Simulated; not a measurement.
# K2In2S4, a composed functional: a self-consistent calculation at fixed positions

Program: an electronic-structure code (development build), plane waves with its own PAW datasets. The cell is a known structure type with other elements put in, at an estimated volume. It was generated, and needn't be a real material.

## Input

Lengths are in Å, energies in eV and positions fractional. Keys for the starting density, mixing and convergence are left out.

```yaml
crystal:
  lattice:
    - [-3.950675, 3.950675, 3.359774]
    - [3.950675, -3.950675, 3.359774]
    - [3.950675, 3.950675, -3.359774]
  atoms:
    - { symbol: K, position: [0.25, 0.25, 0.0] }
    - { symbol: K, position: [0.75, 0.75, 0.0] }
    - { symbol: In, position: [0.75, 0.25, 0.5] }
    - { symbol: In, position: [0.25, 0.75, 0.5] }
    - { symbol: S, position: [0.17544, 0.32456, 0.5] }
    - { symbol: S, position: [0.32456, 0.82456, 0.14912] }
    - { symbol: S, position: [0.82456, 0.67544, 0.5] }
    - { symbol: S, position: [0.67544, 0.17544, 0.85088] }
kpoints:
  mp_grid: { grid: [4, 4, 3], shift: [0.5, 0.5, 0.5] }
magnetization:
  spin_polarized: false
scf:
  occupations: { method: fermi_dirac }
  lower_state_search: "off"
hamiltonian:
  pseudopotentials: { kind: paw }
  xc: { exchange: r2scan, correlation: pbe }
basis:
  ecutwfc: 500
```

## Result

- Free energy: -17940.9345 eV per cell, -2242.6168 eV per atom (its zero depends on the PAW datasets)
- Energy extrapolated to zero smearing: -17940.9345 eV per cell
- Valence electrons: 68
- k-points at the start of the run: 16
- Spin: not polarised

Electrons near each atom are the smooth valence density's integral over a sphere (radii in Å: K 1.40, In 1.40, S 1.32). The spheres may overlap, only waves up to 11 Å⁻¹ are summed, and the values aren't ionic charges.

| Atom | Electrons |
|---|---|
| K 1 | 7.83 |
| K 2 | 7.83 |
| In 3 | 11.32 |
| In 4 | 11.32 |
| S 5 | 5.29 |
| S 6 | 5.29 |
| S 7 | 5.29 |
| S 8 | 5.29 |

Long-wave Fourier components of the smooth valence density, as its integral over the cell times exp(-iG·r), in electrons:

| h k l | d, Å | Re | Im |
|---|---|---|---|
| 1 -1 0 | 5.587 | -10.8 | 0.00 |
| 0 0 1 | 5.587 | -10.8 | 0.00 |
| 1 -1 1 | 3.951 | 21.5 | 0.00 |
| 1 -1 -1 | 3.951 | 21.5 | 0.00 |
| 1 1 -1 | 3.360 | -14.5 | 0.00 |
| 0 1 1 | 3.127 | 8.28 | 0.00 |
| 0 1 -2 | 3.127 | -8.28 | 0.00 |
| 1 0 1 | 3.127 | -8.28 | 0.00 |
| 1 0 -2 | 3.127 | 8.28 | 0.00 |
| 1 -2 0 | 3.127 | -8.28 | 0.00 |
| 1 -2 1 | 3.127 | 8.28 | 0.00 |
| 2 -1 0 | 3.127 | 8.28 | 0.00 |
| 2 -1 -1 | 3.127 | -8.28 | 0.00 |
| 1 1 -2 | 2.879 | 2.75 | 0.00 |

This state isn't known to be the ground state.
